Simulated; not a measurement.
# Cu4Sn5Tm2, r2SCAN: a self-consistent calculation at fixed positions

Program: an electronic-structure code (development build), plane waves with its own PAW datasets. The cell is a slab in vacuum. It was generated, and needn't be a real material.

## Input

Lengths are in Å, energies in eV and positions fractional. Keys for the starting density, mixing and convergence are left out.

```yaml
crystal:
  lattice:
    - [4.482972, 0.0, 0.0]
    - [-0.076754, -4.465975, 0.0]
    - [0.0, 0.0, 22.701949]
  atoms:
    - { symbol: Cu, position: [0.514169, 0.465203, 0.073788] }
    - { symbol: Sn, position: [0.518488, 0.637493, 0.418085] }
    - { symbol: Cu, position: [0.039462, 0.122675, 0.530287] }
    - { symbol: Tm, position: [0.037981, 0.138175, 0.368864] }
    - { symbol: Tm, position: [0.999724, 0.993778, 0.018669] }
    - { symbol: Sn, position: [0.029314, 0.562474, 0.257002] }
    - { symbol: Sn, position: [0.543705, 0.05963, 0.262596] }
    - { symbol: Sn, position: [0.035241, 0.56058, 0.123315] }
    - { symbol: Sn, position: [0.474802, 0.007072, 0.131665] }
    - { symbol: Cu, position: [0.034268, 0.62322, 0.479154] }
    - { symbol: Cu, position: [0.547885, 0.149508, 0.466579] }
kpoints:
  mp_grid: { grid: [4, 4, 1], shift: [0.5, 0.0, 0.0] }
magnetization:
  spin_polarized: false
scf:
  occupations: { method: fermi_dirac, width: 0.0975 }
  lower_state_search: standard
hamiltonian:
  pseudopotentials: { kind: paw }
  xc: r2scan
basis:
  ecutwfc: 500
```

## Result

- Free energy: -82559.8637 eV per cell, -7505.4422 eV per atom (its zero depends on the PAW datasets)
- Energy extrapolated to zero smearing: -82559.5091 eV per cell
- Valence electrons: 192
- k-points at the start of the run: 8
- Spin: not polarised

Electrons near each atom are the smooth valence density's integral over a sphere (radii in Å: Cu 1.40, Sn 1.40, Tm 1.40). The spheres may overlap, only waves up to 11 Å⁻¹ are summed, and the values aren't ionic charges.

| Atom | Electrons |
|---|---|
| Cu 1 | 18.68 |
| Sn 2 | 12.41 |
| Cu 3 | 18.21 |
| Tm 4 | 20.79 |
| Tm 5 | 20.77 |
| Sn 6 | 12.18 |
| Sn 7 | 12.20 |
| Sn 8 | 12.39 |
| Sn 9 | 12.33 |
| Cu 10 | 18.40 |
| Cu 11 | 18.52 |

Long-wave Fourier components of the smooth valence density, as its integral over the cell times exp(-iG·r), in electrons:

| h k l | d, Å | Re | Im |
|---|---|---|---|
| 0 0 1 | 22.702 | -26.3 | -85.0 |
| 0 0 2 | 11.351 | 62.8 | -4.46 |
| 0 0 3 | 7.567 | -21.1 | -51.1 |
| 0 0 4 | 5.676 | 26.6 | -13.3 |
| 0 0 5 | 4.540 | -27.7 | -28.4 |
| 1 0 0 | 4.482 | 26.3 | -7.47 |
| 0 1 0 | 4.466 | 18.2 | -18.9 |
| 1 0 1 | 4.397 | -17.9 | 4.50 |
| 1 0 -1 | 4.397 | -12.7 | 1.65 |
| 0 1 1 | 4.382 | -12.6 | 16.0 |
| 0 1 -1 | 4.382 | -3.45 | 15.4 |
| 1 0 2 | 4.169 | 15.7 | 7.44 |
| 1 0 -2 | 4.169 | 20.1 | -10.6 |
| 0 1 2 | 4.156 | 17.5 | 3.10 |

This state isn't known to be the ground state.
